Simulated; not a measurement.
# SBeO4, PBE: a self-consistent calculation at fixed positions

Program: an electronic-structure code (development build), plane waves with its own PAW datasets. The cell is disordered. It was generated, and needn't be a real material.

## Input

Lengths are in Å, energies in eV and positions fractional. Keys for the starting density, mixing and convergence are left out.

```yaml
crystal:
  lattice:
    - [4.607056, 0.920605, 0.726103]
    - [0.884689, 4.69334, 0.184875]
    - [-0.038545, 0.539819, 3.646592]
  atoms:
    - { symbol: S, position: [0.908978, 0.146733, 0.822912] }
    - { symbol: Be, position: [0.465044, 0.309444, 0.390904] }
    - { symbol: O, position: [0.316251, 0.64625, 0.841794] }
    - { symbol: O, position: [0.805576, 0.714753, 0.672361] }
    - { symbol: O, position: [0.425347, 0.003448, 0.985327] }
    - { symbol: O, position: [0.971974, 0.492101, 0.190237] }
kpoints:
  mp_grid: { grid: [4, 4, 5], shift: [0.5, 0.0, 0.0] }
magnetization:
  spin_polarized: false
scf:
  occupations: { method: fermi_dirac }
  lower_state_search: "off"
hamiltonian:
  pseudopotentials: { kind: paw }
  xc: pbe
basis:
  ecutwfc: 420
```

## Result

- Free energy: -3247.0859 eV per cell, -541.1810 eV per atom (its zero depends on the PAW datasets)
- Energy extrapolated to zero smearing: -3246.9920 eV per cell
- Valence electrons: 32
- k-points at the start of the run: 40
- Spin: not polarised

Electrons near each atom are the smooth valence density's integral over a sphere (radii in Å: S 1.32, Be 1.31, O 0.95). The spheres may overlap, only waves up to 11 Å⁻¹ are summed, and the values aren't ionic charges.

| Atom | Electrons |
|---|---|
| S 1 | 4.72 |
| Be 2 | 0.96 |
| O 3 | 5.23 |
| O 4 | 5.17 |
| O 5 | 5.24 |
| O 6 | 5.20 |

Long-wave Fourier components of the smooth valence density, as the integral over the cell of the density times exp(-iG·r), in electrons:

| h k l | d, Å | Re | Im |
|---|---|---|---|
| 0 1 0 | 4.394 | -2.17 | 4.90 |
| 1 0 0 | 4.379 | 2.53 | 0.58 |
| 1 1 0 | 3.864 | -5.92 | -2.00 |
| 0 0 1 | 3.604 | 7.84 | 6.61 |
| 0 1 1 | 2.979 | -2.72 | 1.71 |
| 1 1 1 | 2.965 | -1.36 | 2.84 |
| 1 0 1 | 2.949 | -3.39 | -7.55 |
| 1 -1 0 | 2.664 | -5.74 | 0.78 |
| 1 0 -1 | 2.642 | -2.46 | -2.10 |
| 0 1 -1 | 2.627 | 6.87 | -3.07 |
| 1 1 -1 | 2.396 | 0.92 | -5.79 |
| 1 2 0 | 2.323 | -1.78 | -3.02 |
| 2 1 0 | 2.316 | -1.89 | -4.80 |
| 0 2 0 | 2.197 | 2.27 | -5.48 |

This state isn't known to be the ground state.
